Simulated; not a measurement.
# K4Zn2Cd2, PBE: a self-consistent calculation at fixed positions

Program: an electronic-structure code (development build), plane waves with its own PAW datasets. The cell is a known structure type with other elements put in, then strained and with its atoms displaced. It was generated, and needn't be a real material.

## Input

Lengths are in Å, energies in eV and positions fractional. Keys for the starting density, mixing and convergence are left out.

```yaml
crystal:
  lattice:
    - [-6.172705, 0.048867, -0.128033]
    - [0.141139, -4.100079, 4.930296]
    - [0.076049, 4.250073, 5.048073]
  atoms:
    - { symbol: K, position: [0.750176, 0.304202, 0.034185] }
    - { symbol: K, position: [0.238475, 0.002297, 0.325719] }
    - { symbol: K, position: [0.759639, 0.934117, 0.694076] }
    - { symbol: K, position: [0.246281, 0.675403, 0.948461] }
    - { symbol: Zn, position: [0.756012, 0.768494, 0.211506] }
    - { symbol: Zn, position: [0.247128, 0.220485, 0.779629] }
    - { symbol: Cd, position: [0.995547, 0.478954, 0.499976] }
    - { symbol: Cd, position: [0.510153, 0.495422, 0.494962] }
kpoints:
  mp_grid: { grid: [3, 3, 3], shift: [0.0, 0.0, 0.5] }
magnetization:
  spin_polarized: false
scf:
  occupations: { method: fermi_dirac }
  lower_state_search: "off"
hamiltonian:
  pseudopotentials: { kind: paw }
  xc: pbe
basis:
  ecutwfc: 420
```

## Result

- Free energy: -29297.8274 eV per cell, -3662.2284 eV per atom (its zero depends on the PAW datasets)
- Energy extrapolated to zero smearing: -29297.7535 eV per cell
- Valence electrons: 100
- k-points at the start of the run: 14
- Spin: not polarised

Electrons near each atom are the smooth valence density's integral over a sphere (radii in Å: K 1.40, Zn 1.40, Cd 1.40). The spheres may overlap, only waves up to 11 Å⁻¹ are summed, and the values aren't ionic charges.

| Atom | Electrons |
|---|---|
| K 1 | 7.85 |
| K 2 | 7.85 |
| K 3 | 7.85 |
| K 4 | 7.85 |
| Zn 5 | 11.06 |
| Zn 6 | 11.05 |
| Cd 7 | 18.71 |
| Cd 8 | 18.71 |

Long-wave Fourier components of the smooth valence density, as its integral over the cell times exp(-iG·r), in electrons:

| h k l | d, Å | Re | Im |
|---|---|---|---|
| 0 0 1 | 6.495 | -23.2 | 0.73 |
| 0 1 0 | 6.308 | -24.2 | -0.25 |
| 1 0 0 | 6.168 | 1.82 | 1.65 |
| 0 1 1 | 4.984 | 38.2 | 2.44 |
| 1 0 -1 | 4.506 | -11.3 | -0.35 |
| 1 -1 0 | 4.500 | 11.4 | -0.75 |
| 1 0 1 | 4.439 | 11.0 | 0.30 |
| 1 1 0 | 4.325 | -9.41 | -3.15 |
| 0 1 -1 | 4.173 | 9.58 | 1.28 |
| 1 -1 -1 | 3.961 | 1.53 | -0.03 |
| 1 1 1 | 3.798 | -1.71 | 2.22 |
| 1 -1 1 | 3.483 | -16.1 | 2.07 |
| 1 1 -1 | 3.430 | 14.4 | 6.41 |
| 0 0 2 | 3.248 | 14.3 | 1.91 |

This state isn't known to be the ground state.
